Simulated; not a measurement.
# O4Ag2Ga2, PBE: a self-consistent calculation at fixed positions

Program: an electronic-structure code (development build), plane waves with its own PAW datasets. The cell is strained, with displaced atoms. It was generated, and needn't be a real material.

## Input

Lengths are in Å, energies in eV and positions fractional. Keys for the starting density, mixing and convergence are left out.

```yaml
crystal:
  lattice:
    - [3.081359, -0.032232, 0.031332]
    - [-1.568594, 2.700222, -0.057332]
    - [0.12788, -0.196364, 12.672835]
  atoms:
    - { symbol: O, position: [0.340217, 0.654399, 0.081724] }
    - { symbol: O, position: [0.583309, 0.347723, 0.584898] }
    - { symbol: O, position: [0.345709, 0.678724, 0.428773] }
    - { symbol: O, position: [0.661997, 0.333652, 0.907391] }
    - { symbol: Ag, position: [0.269341, 0.623729, 0.255162] }
    - { symbol: Ag, position: [0.648973, 0.367362, 0.73654] }
    - { symbol: Ga, position: [0.036649, 0.983871, 0.981847] }
    - { symbol: Ga, position: [0.986597, 0.926657, 0.504264] }
kpoints:
  mp_grid: { grid: [7, 7, 2], shift: [0.0, 0.5, 0.0] }
magnetization:
  spin_polarized: false
scf:
  occupations: { method: fermi_dirac }
  lower_state_search: "off"
hamiltonian:
  pseudopotentials: { kind: paw }
  xc: pbe
basis:
  ecutwfc: 420
```

## Result

- Free energy: -25015.6647 eV per cell, -3126.9581 eV per atom (its zero depends on the PAW datasets)
- Energy extrapolated to zero smearing: -25015.6624 eV per cell
- Valence electrons: 88
- k-points at the start of the run: 50
- Spin: not polarised

Electrons near each atom are the smooth valence density's integral over a sphere (radii in Å: O 0.95, Ag 1.40, Ga 1.40). The spheres may overlap, only waves up to 11 Å⁻¹ are summed, and the values aren't ionic charges.

| Atom | Electrons |
|---|---|
| O 1 | 5.57 |
| O 2 | 5.77 |
| O 3 | 5.70 |
| O 4 | 5.70 |
| Ag 5 | 17.93 |
| Ag 6 | 18.22 |
| Ga 7 | 12.42 |
| Ga 8 | 12.93 |

Long-wave Fourier components of the smooth valence density, as the integral over the cell of the density times exp(-iG·r), in electrons:

| h k l | d, Å | Re | Im |
|---|---|---|---|
| 0 0 1 | 12.666 | -2.55 | 2.49 |
| 0 0 2 | 6.333 | 0.46 | -0.02 |
| 0 0 3 | 4.222 | 2.95 | 4.68 |
| 0 0 4 | 3.167 | 34.1 | 5.55 |
| 1 -1 0 | 2.695 | 1.28 | -8.41 |
| 0 1 0 | 2.683 | -8.56 | 4.32 |
| 1 -1 1 | 2.654 | 27.0 | 8.20 |
| 1 0 0 | 2.648 | -1.84 | -4.63 |
| 0 1 -1 | 2.641 | -21.4 | -4.11 |
| 1 -1 -1 | 2.619 | -28.6 | -5.02 |
| 0 1 1 | 2.608 | 24.4 | -1.71 |
| 1 0 1 | 2.593 | -24.0 | -6.79 |
| 1 0 -1 | 2.591 | 27.6 | 3.23 |
| 0 0 5 | 2.533 | -8.82 | 2.20 |

This state isn't known to be the ground state.
